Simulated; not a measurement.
# W3Lu, PBE0: a self-consistent calculation at fixed positions

Program: an electronic-structure code (development build), plane waves with its own PAW datasets. The cell is a known structure type with other elements put in, at an estimated volume. It was generated, and needn't be a real material.

## Input

Lengths are in Å, energies in eV and positions fractional. Keys for the starting density, mixing and convergence are left out.

```yaml
crystal:
  lattice:
    - [4.289993, 0.0, 0.0]
    - [0.0, 4.289993, 0.0]
    - [0.0, 0.0, 4.289993]
  atoms:
    - { symbol: W, position: [0.0, 0.5, 0.5] }
    - { symbol: W, position: [0.5, 0.0, 0.5] }
    - { symbol: W, position: [0.5, 0.5, 0.0] }
    - { symbol: Lu, position: [0.0, 0.0, 0.0] }
kpoints:
  mp_grid: { grid: [3, 3, 3], shift: [0, 0, 0] }
magnetization:
  spin_polarized: false
scf:
  occupations: { method: fermi_dirac }
hamiltonian:
  pseudopotentials: { kind: paw }
  xc: pbe0
basis:
  ecutwfc: 420
```

## Result

The hybrid ran on the mesh above. Its free energy and density were then corrected to a 4×4×4 mesh, by adding the change that a PBE run showed between the two meshes.

- Free energy: -45875.5410 eV per cell, -11468.8852 eV per atom (its zero depends on the PAW datasets)
- Valence electrons: 67
- k-points at the start of the run: 4
- Spin: not polarised

Electrons near each atom are the smooth valence density's integral over a sphere (radii in Å: W 1.40, Lu 1.40). The spheres may overlap, only waves up to 11 Å⁻¹ are summed, and the values aren't ionic charges.

| Atom | Electrons |
|---|---|
| W 1 | 12.17 |
| W 2 | 12.17 |
| W 3 | 12.17 |
| Lu 4 | 23.14 |

Long-wave Fourier components of the smooth valence density, as its integral over the cell times exp(-iG·r), in electrons:

| h k l | d, Å | Re | Im |
|---|---|---|---|
| 0 0 1 | 4.290 | 10.4 | 0.00 |
| 0 1 0 | 4.290 | 10.4 | 0.00 |
| 1 0 0 | 4.290 | 10.4 | 0.00 |
| 0 1 1 | 3.034 | 9.98 | 0.00 |
| 0 1 -1 | 3.034 | 9.98 | 0.00 |
| 1 0 1 | 3.034 | 9.98 | 0.00 |
| 1 0 -1 | 3.034 | 9.98 | 0.00 |
| 1 1 0 | 3.034 | 9.98 | 0.00 |
| 1 -1 0 | 3.034 | 9.98 | 0.00 |
| 1 1 1 | 2.477 | 31.8 | 0.00 |
| 1 1 -1 | 2.477 | 31.8 | 0.00 |
| 1 -1 1 | 2.477 | 31.8 | 0.00 |
| 1 -1 -1 | 2.477 | 31.8 | 0.00 |
| 0 0 2 | 2.145 | 26.4 | 0.00 |

This state isn't known to be the ground state.
